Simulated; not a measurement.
# TaGa3, r2SCAN: a self-consistent calculation at fixed positions

Program: an electronic-structure code (development build), plane waves with its own PAW datasets. The cell is strained, with displaced atoms. It was generated, and needn't be a real material.

## Input

Lengths are in Å, energies in eV and positions fractional. Keys for the starting density, mixing and convergence are left out.

```yaml
crystal:
  lattice:
    - [-0.020981, 3.810596, -0.01567]
    - [3.758461, -0.020981, 0.028165]
    - [1.83645, 1.912773, -4.402472]
  atoms:
    - { symbol: Ta, position: [0.000441, 0.97306, 0.009527] }
    - { symbol: Ga, position: [0.722722, 0.255134, 0.505078] }
    - { symbol: Ga, position: [0.230733, 0.761877, 0.514724] }
    - { symbol: Ga, position: [0.508594, 0.533032, 0.009492] }
kpoints:
  mp_grid: { grid: [5, 5, 4], shift: [0.0, 0.0, 0.0] }
magnetization:
  spin_polarized: false
scf:
  occupations: { method: tetrahedron }
  lower_state_search: "off"
hamiltonian:
  pseudopotentials: { kind: paw }
  xc: r2scan
basis:
  ecutwfc: 500
```

## Result

- Free energy: -21315.6028 eV per cell, -5328.9007 eV per atom (its zero depends on the PAW datasets)
- Valence electrons: 52
- k-points at the start of the run: 51
- Spin: not polarised

Electrons near each atom are the smooth valence density's integral over a sphere (radii in Å: Ta 1.40, Ga 1.40). The spheres may overlap, only waves up to 11 Å⁻¹ are summed, and the values aren't ionic charges.

| Atom | Electrons |
|---|---|
| Ta 1 | 11.26 |
| Ga 2 | 12.22 |
| Ga 3 | 12.23 |
| Ga 4 | 12.34 |

Long-wave Fourier components of the smooth valence density, as its integral over the cell times exp(-iG·r), in electrons:

| h k l | d, Å | Re | Im |
|---|---|---|---|
| 0 0 1 | 4.408 | -1.49 | 0.14 |
| 1 0 1 | 3.508 | -0.89 | 0.71 |
| 1 0 0 | 3.487 | -2.53 | 0.43 |
| 0 1 0 | 3.476 | -1.55 | 3.35 |
| 0 1 1 | 3.439 | -2.80 | 3.57 |
| 1 -1 0 | 2.690 | -2.68 | -3.10 |
| 1 1 1 | 2.661 | -3.31 | -2.58 |
| 1 0 2 | 2.336 | -4.56 | 0.78 |
| 0 1 -1 | 2.332 | -3.20 | 2.19 |
| 1 0 -1 | 2.318 | -3.41 | 0.20 |
| 1 -1 1 | 2.313 | 27.4 | 1.82 |
| 0 1 2 | 2.299 | -1.70 | 2.49 |
| 1 1 0 | 2.283 | 26.9 | 0.17 |
| 1 -1 -1 | 2.280 | 26.6 | 5.09 |

This state isn't known to be the ground state.
